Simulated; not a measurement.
# Sr2Ge4Cd4, r2SCAN: a self-consistent calculation at fixed positions

Program: an electronic-structure code (development build), plane waves with its own PAW datasets. The cell is disordered. It was generated, and needn't be a real material.

## Input

Lengths are in Å, energies in eV and positions fractional. Keys for the starting density, mixing and convergence are left out.

```yaml
crystal:
  lattice:
    - [6.26631, -1.161204, 0.092014]
    - [-0.702053, 7.85061, -0.446632]
    - [-0.053047, 0.464849, 5.582857]
  atoms:
    - { symbol: Sr, position: [0.524758, 0.873753, 0.566298] }
    - { symbol: Sr, position: [0.312917, 0.398756, 0.498243] }
    - { symbol: Ge, position: [0.726466, 0.276452, 0.682145] }
    - { symbol: Ge, position: [0.74884, 0.123062, 0.134576] }
    - { symbol: Ge, position: [0.05337, 0.412919, 0.986982] }
    - { symbol: Ge, position: [0.408732, 0.245776, 0.005547] }
    - { symbol: Cd, position: [0.917651, 0.606154, 0.451054] }
    - { symbol: Cd, position: [0.606716, 0.638694, 0.057206] }
    - { symbol: Cd, position: [0.023468, 0.038634, 0.786275] }
    - { symbol: Cd, position: [0.215134, 0.781358, 0.053057] }
kpoints:
  mp_grid: { grid: [3, 3, 3], shift: [0.5, 0.0, 0.5] }
magnetization:
  spin_polarized: false
scf:
  occupations: { method: methfessel_paxton, width: 0.2414 }
  lower_state_search: "off"
hamiltonian:
  pseudopotentials: { kind: paw }
  xc: r2scan
basis:
  ecutwfc: 500
```

## Result

- Free energy: -57394.4605 eV per cell, -5739.4460 eV per atom (its zero depends on the PAW datasets)
- Energy extrapolated to zero smearing: -57394.4607 eV per cell
- Valence electrons: 156
- k-points at the start of the run: 14
- Spin: not polarised

Electrons near each atom are the smooth valence density's integral over a sphere (radii in Å: Sr 1.40, Ge 1.40, Cd 1.40). The spheres may overlap, only waves up to 11 Å⁻¹ are summed, and the values aren't ionic charges.

| Atom | Electrons |
|---|---|
| Sr 1 | 8.03 |
| Sr 2 | 8.07 |
| Ge 3 | 12.84 |
| Ge 4 | 12.72 |
| Ge 5 | 12.79 |
| Ge 6 | 12.80 |
| Cd 7 | 18.67 |
| Cd 8 | 18.70 |
| Cd 9 | 18.72 |
| Cd 10 | 18.70 |

Long-wave Fourier components of the smooth valence density, as its integral over the cell times exp(-iG·r), in electrons:

| h k l | d, Å | Re | Im |
|---|---|---|---|
| 0 1 0 | 7.600 | -9.39 | -1.26 |
| 1 0 0 | 6.138 | 11.7 | 7.92 |
| 0 0 1 | 5.600 | 33.7 | 5.39 |
| 1 -1 0 | 5.563 | -7.69 | -4.31 |
| 0 1 1 | 4.564 | 26.2 | 13.3 |
| 0 1 -1 | 4.455 | -12.3 | -17.4 |
| 1 1 0 | 4.249 | 10.7 | -2.03 |
| 1 0 -1 | 4.143 | -9.38 | -27.5 |
| 1 0 1 | 4.131 | -7.37 | -3.97 |
| 1 -1 -1 | 3.989 | 6.76 | -0.93 |
| 1 -1 1 | 3.906 | 5.21 | 19.5 |
| 0 2 0 | 3.800 | -13.9 | -18.2 |
| 1 -2 0 | 3.709 | -5.55 | 10.3 |
| 1 1 1 | 3.405 | 29.0 | 6.67 |

This state isn't known to be the ground state.
